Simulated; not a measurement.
# Hf2Hg4, LDA with spin-orbit coupling: a self-consistent calculation at fixed positions

Program: an electronic-structure code (development build), plane waves with its own PAW datasets. The cell is a known structure type with other elements put in, at an estimated volume. It was generated, and needn't be a real material.

## Input

Lengths are in Å, energies in eV and positions fractional. Keys for the starting density, mixing and convergence are left out.

```yaml
crystal:
  lattice:
    - [0.0, 4.110908, 4.110908]
    - [4.110908, 0.0, 4.110908]
    - [4.110908, 4.110908, 0.0]
  atoms:
    - { symbol: Hf, position: [0.0, 0.0, 0.0] }
    - { symbol: Hf, position: [0.25, 0.25, 0.25] }
    - { symbol: Hg, position: [0.625, 0.625, 0.625] }
    - { symbol: Hg, position: [0.125, 0.625, 0.625] }
    - { symbol: Hg, position: [0.625, 0.625, 0.125] }
    - { symbol: Hg, position: [0.625, 0.125, 0.625] }
kpoints:
  mp_grid: { grid: [4, 4, 4], shift: [0.0, 0.0, 0.0] }
magnetization:
  noncollinear: true
  spin_orbit: true
scf:
  occupations: { method: fermi_dirac, width: 0.1051 }
hamiltonian:
  pseudopotentials: { kind: paw_fr }
  xc: lda
basis:
  ecutwfc: 420
```

## Result

- Free energy: -85233.9163 eV per cell, -14205.6527 eV per atom (its zero depends on the PAW datasets)
- Energy extrapolated to zero smearing: -85233.7978 eV per cell
- Valence electrons: 132
- k-points at the start of the run: 8
- Spin: spinor wavefunctions, with every site's spin moment under 0.01 μB

Electrons near each atom are the smooth valence density's integral over a sphere (radii in Å: Hf 1.40, Hg 1.40). The spheres may overlap, only waves up to 11 Å⁻¹ are summed, and the values aren't ionic charges.

| Atom | Electrons |
|---|---|
| Hf 1 | 23.63 |
| Hf 2 | 23.63 |
| Hg 3 | 18.66 |
| Hg 4 | 18.66 |
| Hg 5 | 18.66 |
| Hg 6 | 18.66 |

Long-wave Fourier components of the smooth valence density, as its integral over the cell times exp(-iG·r), in electrons:

| h k l | d, Å | Re | Im |
|---|---|---|---|
| 0 0 1 | 4.747 | -1.50 | 1.50 |
| 0 1 0 | 4.747 | -1.50 | 1.50 |
| 1 0 0 | 4.747 | -1.50 | 1.50 |
| 1 1 1 | 4.747 | -1.50 | -1.50 |
| 0 1 -1 | 2.907 | 33.7 | 0.00 |
| 1 0 -1 | 2.907 | 33.7 | 0.00 |
| 1 1 2 | 2.907 | 33.7 | 0.00 |
| 1 -1 0 | 2.907 | 33.7 | 0.00 |
| 1 2 1 | 2.907 | 33.7 | 0.00 |
| 2 1 1 | 2.907 | 33.7 | 0.00 |
| 0 1 2 | 2.479 | 29.6 | 29.6 |
| 0 2 1 | 2.479 | 29.6 | 29.6 |
| 1 0 2 | 2.479 | 29.6 | 29.6 |
| 1 1 -1 | 2.479 | 29.6 | -29.6 |

This state isn't known to be the ground state.
